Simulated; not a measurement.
# C4N2H2, Hartree-Fock: a self-consistent calculation at fixed positions

Program: an electronic-structure code (development build), plane waves with its own PAW datasets. The system is an isolated atom, molecule or cluster in a periodic box.

## Input

Lengths are in Å, energies in eV and positions fractional. Keys for the starting density, mixing and convergence are left out.

```yaml
crystal:
  lattice:
    - [10.637923, 0.0, 0.0]
    - [0.0, 11.782738, 0.0]
    - [0.0, 0.0, 11.448129]
  atoms:
    - { symbol: C, position: [0.452898756, 0.579331325, 0.372418176], spin: 1.0 }
    - { symbol: C, position: [0.52305846, 0.642954523, 0.448157077], spin: 1.0 }
    - { symbol: C, position: [0.543202709, 0.599359842, 0.563954863] }
    - { symbol: "N", position: [0.502235623, 0.496207934, 0.589711332] }
    - { symbol: C, position: [0.437704773, 0.432824038, 0.511015317] }
    - { symbol: "N", position: [0.413414084, 0.473200993, 0.403100265] }
    - { symbol: H, position: [0.595185257, 0.648325711, 0.627581824] }
    - { symbol: H, position: [0.404814743, 0.351674289, 0.535034938] }
kpoints:
  mp_grid: { grid: [1, 1, 1], shift: [0, 0, 0] }
magnetization:
  spin_polarized: true
scf:
  occupations: { method: fermi_dirac }
hamiltonian:
  pseudopotentials: { kind: paw }
  xc: hf
basis:
  ecutwfc: 420
```

## Result

- Free energy: -1763.0112 eV per cell, -220.3764 eV per atom (its zero depends on the PAW datasets)
- Energy extrapolated to zero smearing: -1763.0112 eV per cell
- Valence electrons: 28
- k-points at the start of the run: 1
- Spin: collinear
- Total spin moment of the cell: about 0.0 μB

Electrons near each atom are the smooth valence density's integral over a sphere (radii in Å: C 1.06, N 1.02, H 0.66). The spheres may overlap, only waves up to 11 Å⁻¹ are summed, and the values aren't ionic charges. The spin moments are the program's own, from other spheres that don't overlap.

| Atom | Electrons | Spin moment, μB |
|---|---|---|
| C 1 | 4.38 | 0.51 |
| C 2 | 4.26 | -0.49 |
| C 3 | 4.76 | 0.12 |
| N 4 | 5.49 | -0.27 |
| C 5 | 4.91 | 0.13 |
| N 6 | 5.41 | -0.28 |
| H 7 | 0.90 | -0.01 |
| H 8 | 0.93 | -0.01 |

Long-wave Fourier components of the smooth valence density, as its integral over the cell times exp(-iG·r), in electrons:

| h k l | d, Å | Re | Im |
|---|---|---|---|
| 0 1 0 | 11.783 | -23.3 | 4.48 |
| 0 0 1 | 11.448 | -23.2 | -1.55 |
| 1 0 0 | 10.638 | -25.1 | -3.48 |
| 0 1 1 | 8.211 | 19.9 | -2.20 |
| 0 1 -1 | 8.211 | 18.6 | -4.73 |
| 1 1 0 | 7.896 | 18.7 | -0.86 |
| 1 -1 0 | 7.896 | 23.1 | 7.78 |
| 1 0 1 | 7.793 | 18.3 | 3.91 |
| 1 0 -1 | 7.793 | 23.5 | 1.71 |
| 1 1 1 | 6.500 | -13.6 | -0.75 |
| 1 1 -1 | 6.500 | -16.9 | 1.94 |
| 1 -1 1 | 6.500 | -16.3 | -6.46 |
| 1 -1 -1 | 6.500 | -22.4 | -5.87 |
| 0 2 0 | 5.891 | 12.8 | -4.99 |

This state isn't known to be the ground state.
